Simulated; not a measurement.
# Bi4Nd4Co2, r2SCAN: a self-consistent calculation at fixed positions

Program: an electronic-structure code (development build), plane waves with its own PAW datasets. The cell is a known structure type with other elements put in, then strained and with its atoms displaced. It was generated, and needn't be a real material.

## Input

Lengths are in Å, energies in eV and positions fractional. Keys for the starting density, mixing and convergence are left out.

```yaml
crystal:
  lattice:
    - [8.700011, 0.014174, 0.036305]
    - [0.014174, 8.630164, 0.002339]
    - [0.017914, 0.001154, 4.28422]
  atoms:
    - { symbol: Bi, position: [0.384924, 0.880376, 0.98661] }
    - { symbol: Bi, position: [0.127841, 0.389678, 0.009944] }
    - { symbol: Bi, position: [0.633381, 0.122743, 0.971671] }
    - { symbol: Bi, position: [0.873514, 0.615896, 0.029949] }
    - { symbol: Nd, position: [0.175632, 0.669261, 0.531927] }
    - { symbol: Nd, position: [0.331921, 0.170606, 0.484295] }
    - { symbol: Nd, position: [0.826177, 0.316103, 0.52969] }
    - { symbol: Nd, position: [0.662383, 0.842238, 0.513404] }
    - { symbol: Co, position: [0.988598, 0.981282, 0.007518] }
    - { symbol: Co, position: [0.494603, 0.508827, 0.998264] }
kpoints:
  mp_grid: { grid: [2, 2, 4], shift: [0.0, 0.5, 0.0] }
magnetization:
  spin_polarized: false
scf:
  occupations: { method: fermi_dirac }
  lower_state_search: standard
hamiltonian:
  pseudopotentials: { kind: paw }
  xc: r2scan
basis:
  ecutwfc: 500
```

## Result

- Free energy: -89275.6976 eV per cell, -8927.5698 eV per atom (its zero depends on the PAW datasets)
- Energy extrapolated to zero smearing: -89274.7826 eV per cell
- Valence electrons: 150
- k-points at the start of the run: 8
- Spin: not polarised

Electrons near each atom are the smooth valence density's integral over a sphere (radii in Å: Bi 1.40, Nd 1.40, Co 1.39). The spheres may overlap, only waves up to 11 Å⁻¹ are summed, and the values aren't ionic charges.

| Atom | Electrons |
|---|---|
| Bi 1 | 13.02 |
| Bi 2 | 13.00 |
| Bi 3 | 13.04 |
| Bi 4 | 12.96 |
| Nd 5 | 11.46 |
| Nd 6 | 11.45 |
| Nd 7 | 11.47 |
| Nd 8 | 11.49 |
| Co 9 | 15.89 |
| Co 10 | 15.89 |

Long-wave Fourier components of the smooth valence density, as its integral over the cell times exp(-iG·r), in electrons:

| h k l | d, Å | Re | Im |
|---|---|---|---|
| 1 0 0 | 8.700 | -1.68 | 1.38 |
| 0 1 0 | 8.630 | 0.69 | 1.97 |
| 1 1 0 | 6.137 | -3.85 | 4.29 |
| 1 -1 0 | 6.117 | -7.14 | 3.69 |
| 2 0 0 | 4.350 | 8.80 | 2.86 |
| 0 2 0 | 4.315 | 13.2 | 1.36 |
| 0 0 1 | 4.284 | 35.1 | 3.07 |
| 2 1 0 | 3.889 | -1.39 | 6.11 |
| 2 -1 0 | 3.879 | 2.70 | -3.60 |
| 1 2 0 | 3.871 | 3.54 | 2.74 |
| 1 -2 0 | 3.861 | -2.70 | -3.20 |
| 1 0 1 | 3.856 | -0.34 | -1.61 |
| 0 1 1 | 3.838 | -1.83 | 4.67 |
| 0 1 -1 | 3.837 | -2.22 | 1.74 |

This state isn't known to be the ground state.
